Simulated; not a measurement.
# Sn2Cd2S8Li4, PBE: a self-consistent calculation at fixed positions

Program: an electronic-structure code (development build), plane waves with its own PAW datasets. The cell is strained, with displaced atoms. It was generated, and needn't be a real material.

## Input

Lengths are in Å, energies in eV and positions fractional. Keys for the starting density, mixing and convergence are left out.

```yaml
crystal:
  lattice:
    - [7.981839, -0.058392, 0.109959]
    - [-0.051147, 6.791356, -0.064406]
    - [0.089684, -0.059972, 6.40806]
  atoms:
    - { symbol: Sn, position: [0.503565, 0.173889, 0.802962] }
    - { symbol: Sn, position: [0.994296, 0.824652, 0.31138] }
    - { symbol: Cd, position: [0.500698, 0.842409, 0.311218] }
    - { symbol: Cd, position: [0.997376, 0.14853, 0.806283] }
    - { symbol: S, position: [0.501784, 0.18142, 0.175614] }
    - { symbol: S, position: [0.002605, 0.813978, 0.682543] }
    - { symbol: S, position: [0.491702, 0.844204, 0.700161] }
    - { symbol: S, position: [0.997702, 0.159076, 0.196505] }
    - { symbol: S, position: [0.260233, 0.345008, 0.684007] }
    - { symbol: S, position: [0.241915, 0.654123, 0.185445] }
    - { symbol: S, position: [0.73746, 0.329527, 0.684808] }
    - { symbol: S, position: [0.758305, 0.66657, 0.178397] }
    - { symbol: Li, position: [0.248717, 0.331704, 0.307767] }
    - { symbol: Li, position: [0.252848, 0.666662, 0.799843] }
    - { symbol: Li, position: [0.759048, 0.334252, 0.308691] }
    - { symbol: Li, position: [0.750386, 0.66133, 0.797214] }
kpoints:
  mp_grid: { grid: [3, 3, 3], shift: [0.0, 0.5, 0.0] }
magnetization:
  spin_polarized: false
scf:
  occupations: { method: fermi_dirac }
  lower_state_search: "off"
hamiltonian:
  pseudopotentials: { kind: paw }
  xc: pbe
basis:
  ecutwfc: 420
```

## Result

- Free energy: -36605.8726 eV per cell, -2287.8670 eV per atom (its zero depends on the PAW datasets)
- Energy extrapolated to zero smearing: -36605.8726 eV per cell
- Valence electrons: 128
- k-points at the start of the run: 14
- Spin: not polarised

Electrons near each atom are the smooth valence density's integral over a sphere (radii in Å: Sn 1.40, Cd 1.40, S 1.32, Li 1.40). The spheres may overlap, only waves up to 11 Å⁻¹ are summed, and the values aren't ionic charges.

| Atom | Electrons |
|---|---|
| Sn 1 | 12.54 |
| Sn 2 | 12.44 |
| Cd 3 | 18.80 |
| Cd 4 | 18.81 |
| S 5 | 5.42 |
| S 6 | 5.46 |
| S 7 | 5.46 |
| S 8 | 5.41 |
| S 9 | 5.38 |
| S 10 | 5.38 |
| S 11 | 5.49 |
| S 12 | 5.43 |
| Li 13 | 2.97 |
| Li 14 | 3.04 |
| Li 15 | 2.94 |
| Li 16 | 2.92 |

Long-wave Fourier components of the smooth valence density, as the integral over the cell of the density times exp(-iG·r), in electrons:

| h k l | d, Å | Re | Im |
|---|---|---|---|
| 1 0 0 | 7.979 | -0.11 | 0.83 |
| 0 1 0 | 6.790 | 25.7 | 0.49 |
| 0 0 1 | 6.405 | -0.93 | 0.69 |
| 1 -1 0 | 5.208 | 0.06 | 7.71 |
| 1 1 0 | 5.135 | 0.99 | -5.67 |
| 1 0 1 | 5.064 | 4.13 | 9.75 |
| 1 0 -1 | 4.929 | 3.66 | -9.12 |
| 0 1 -1 | 4.703 | -35.1 | -14.7 |
| 0 1 1 | 4.617 | 34.8 | -12.6 |
| 1 -1 1 | 4.106 | 4.01 | 6.33 |
| 1 1 1 | 4.013 | 2.41 | 8.93 |
| 1 1 -1 | 3.999 | 3.74 | -8.69 |
| 2 0 0 | 3.989 | 42.1 | 1.15 |
| 1 -1 -1 | 3.979 | 2.10 | -6.62 |

This state isn't known to be the ground state.
